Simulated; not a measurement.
# Ag2Sb2Li4, PBE with spin-orbit coupling: a self-consistent calculation at fixed positions

Program: an electronic-structure code (development build), plane waves with its own PAW datasets. The cell is a known structure type with other elements put in, at an estimated volume, with no exact symmetry. It was generated, and needn't be a real material.

## Input

Lengths are in Å, energies in eV and positions fractional. Keys for the starting density, mixing and convergence are left out.

```yaml
crystal:
  lattice:
    - [-3.2894855, 6.68068183, 3.48092418]
    - [3.32118712, 0.04575655, 3.42111372]
    - [3.41316121, 3.42528805, -0.04621755]
  atoms:
    - { symbol: Ag, position: [0.432753, 0.180934, 0.628819] }
    - { symbol: Ag, position: [0.89626, 0.72212, 0.749781] }
    - { symbol: Sb, position: [0.974276, 0.948346, 0.02415] }
    - { symbol: Sb, position: [0.47627, 0.441033, 0.992709] }
    - { symbol: Li, position: [0.114163, 0.412843, 0.283426] }
    - { symbol: Li, position: [0.660322, 0.931517, 0.221777] }
    - { symbol: Li, position: [0.265543, 0.69832, 0.606871] }
    - { symbol: Li, position: [0.731003, 0.235813, 0.4671] }
kpoints:
  mp_grid: { grid: [3, 5, 5], shift: [0.0, 0.5, 0.5] }
magnetization:
  noncollinear: true
  spin_orbit: true
scf:
  occupations: { method: fermi_dirac }
hamiltonian:
  pseudopotentials: { kind: paw_fr }
  xc: pbe
basis:
  ecutwfc: 420
```

## Result

- Free energy: -28979.8976 eV per cell, -3622.4872 eV per atom (its zero depends on the PAW datasets)
- Energy extrapolated to zero smearing: -28979.8950 eV per cell
- Valence electrons: 80
- k-points at the start of the run: 38
- Spin: spinor wavefunctions, with every site's spin moment under 0.01 μB

Electrons near each atom are the smooth valence density's integral over a sphere (radii in Å: Ag 1.40, Sb 1.40, Li 1.40). The spheres may overlap, only waves up to 11 Å⁻¹ are summed, and the values aren't ionic charges.

| Atom | Electrons |
|---|---|
| Ag 1 | 18.16 |
| Ag 2 | 18.24 |
| Sb 3 | 13.38 |
| Sb 4 | 13.22 |
| Li 5 | 2.65 |
| Li 6 | 2.81 |
| Li 7 | 2.59 |
| Li 8 | 2.75 |

Long-wave Fourier components of the smooth valence density, as the integral over the cell of the density times exp(-iG·r), in electrons:

| h k l | d, Å | Re | Im |
|---|---|---|---|
| 1 0 0 | 7.801 | -2.08 | 4.18 |
| 1 0 1 | 4.122 | 7.13 | 3.88 |
| 0 1 0 | 4.117 | 3.56 | 0.34 |
| 0 1 1 | 4.071 | -9.33 | 9.13 |
| 0 0 1 | 3.999 | 7.69 | 21.3 |
| 1 1 1 | 3.928 | 7.88 | -12.3 |
| 2 0 0 | 3.901 | 29.4 | 27.7 |
| 1 -1 0 | 3.855 | 22.6 | -26.9 |
| 1 1 0 | 3.458 | -2.96 | 30.4 |
| 2 0 1 | 3.370 | -8.85 | 8.09 |
| 1 -1 -1 | 3.357 | -2.54 | -0.14 |
| 1 0 -1 | 3.177 | 9.92 | 4.49 |
| 2 1 1 | 3.129 | -4.16 | -2.45 |
| 2 -1 0 | 3.037 | 6.96 | 7.13 |

This state isn't known to be the ground state.
